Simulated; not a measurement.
# N8Be4Si4, r2SCAN: a self-consistent calculation at fixed positions

Program: an electronic-structure code (development build), plane waves with its own PAW datasets. The cell is strained, with displaced atoms. It was generated, and needn't be a real material.

## Input

Lengths are in Å, energies in eV and positions fractional. Keys for the starting density, mixing and convergence are left out.

```yaml
crystal:
  lattice:
    - [5.031898, -0.003057, 0.004977]
    - [-0.00353, 5.823934, -0.004563]
    - [0.004674, -0.003711, 4.684513]
  atoms:
    - { symbol: "N", position: [0.106582, 0.10736, 0.370398] }
    - { symbol: "N", position: [0.918597, 0.858593, 0.867288] }
    - { symbol: "N", position: [0.407141, 0.621329, 0.87534] }
    - { symbol: "N", position: [0.578729, 0.388445, 0.381668] }
    - { symbol: Be, position: [0.075584, 0.620159, 0.010292] }
    - { symbol: Be, position: [0.915318, 0.387157, 0.503235] }
    - { symbol: Be, position: [0.427279, 0.132916, 0.511744] }
    - { symbol: Be, position: [0.580875, 0.872913, 0.991155] }
    - { symbol: "N", position: [0.070414, 0.645831, 0.370988] }
    - { symbol: "N", position: [0.91284, 0.382403, 0.868158] }
    - { symbol: "N", position: [0.400393, 0.116423, 0.879171] }
    - { symbol: "N", position: [0.58534, 0.871243, 0.374389] }
    - { symbol: Si, position: [0.082204, 0.128157, 0.997993] }
    - { symbol: Si, position: [0.928585, 0.85585, 0.493329] }
    - { symbol: Si, position: [0.431608, 0.619849, 0.507841] }
    - { symbol: Si, position: [0.58652, 0.369035, 0.994156] }
kpoints:
  mp_grid: { grid: [4, 3, 4], shift: [0.5, 0.0, 0.0] }
magnetization:
  spin_polarized: false
scf:
  occupations: { method: fermi_dirac, width: 0.0108 }
  lower_state_search: "off"
hamiltonian:
  pseudopotentials: { kind: paw }
  xc: r2scan
basis:
  ecutwfc: 500
```

## Result

- Free energy: -6028.2252 eV per cell, -376.7641 eV per atom (its zero depends on the PAW datasets)
- Energy extrapolated to zero smearing: -6028.2252 eV per cell
- Valence electrons: 64
- k-points at the start of the run: 24
- Spin: not polarised

Electrons near each atom are the smooth valence density's integral over a sphere (radii in Å: N 1.02, Be 1.31, Si 1.40). The spheres may overlap, only waves up to 11 Å⁻¹ are summed, and the values aren't ionic charges.

| Atom | Electrons |
|---|---|
| N 1 | 5.23 |
| N 2 | 5.25 |
| N 3 | 5.29 |
| N 4 | 5.35 |
| Be 5 | 3.54 |
| Be 6 | 3.00 |
| Be 7 | 3.26 |
| Be 8 | 3.14 |
| N 9 | 5.43 |
| N 10 | 5.30 |
| N 11 | 5.32 |
| N 12 | 5.24 |
| Si 13 | 5.31 |
| Si 14 | 6.09 |
| Si 15 | 5.57 |
| Si 16 | 5.13 |

Long-wave Fourier components of the smooth valence density, as the integral over the cell of the density times exp(-iG·r), in electrons:

| h k l | d, Å | Re | Im |
|---|---|---|---|
| 0 1 0 | 5.824 | -0.30 | 1.90 |
| 1 0 0 | 5.032 | 0.15 | -0.68 |
| 0 0 1 | 4.684 | -0.21 | 0.32 |
| 1 -1 0 | 3.810 | 2.71 | -2.88 |
| 1 1 0 | 3.805 | 1.19 | -0.39 |
| 0 1 -1 | 3.653 | -0.65 | -1.72 |
| 0 1 1 | 3.647 | 0.37 | -3.19 |
| 1 0 1 | 3.432 | 0.22 | -0.38 |
| 1 0 -1 | 3.425 | 0.48 | -0.67 |
| 1 -1 1 | 2.959 | -1.48 | -0.37 |
| 1 1 1 | 2.954 | -0.56 | -0.81 |
| 1 1 -1 | 2.953 | -0.46 | -0.47 |
| 1 -1 -1 | 2.952 | -0.23 | 0.97 |
| 0 2 0 | 2.912 | 0.20 | 0.01 |

This state isn't known to be the ground state.
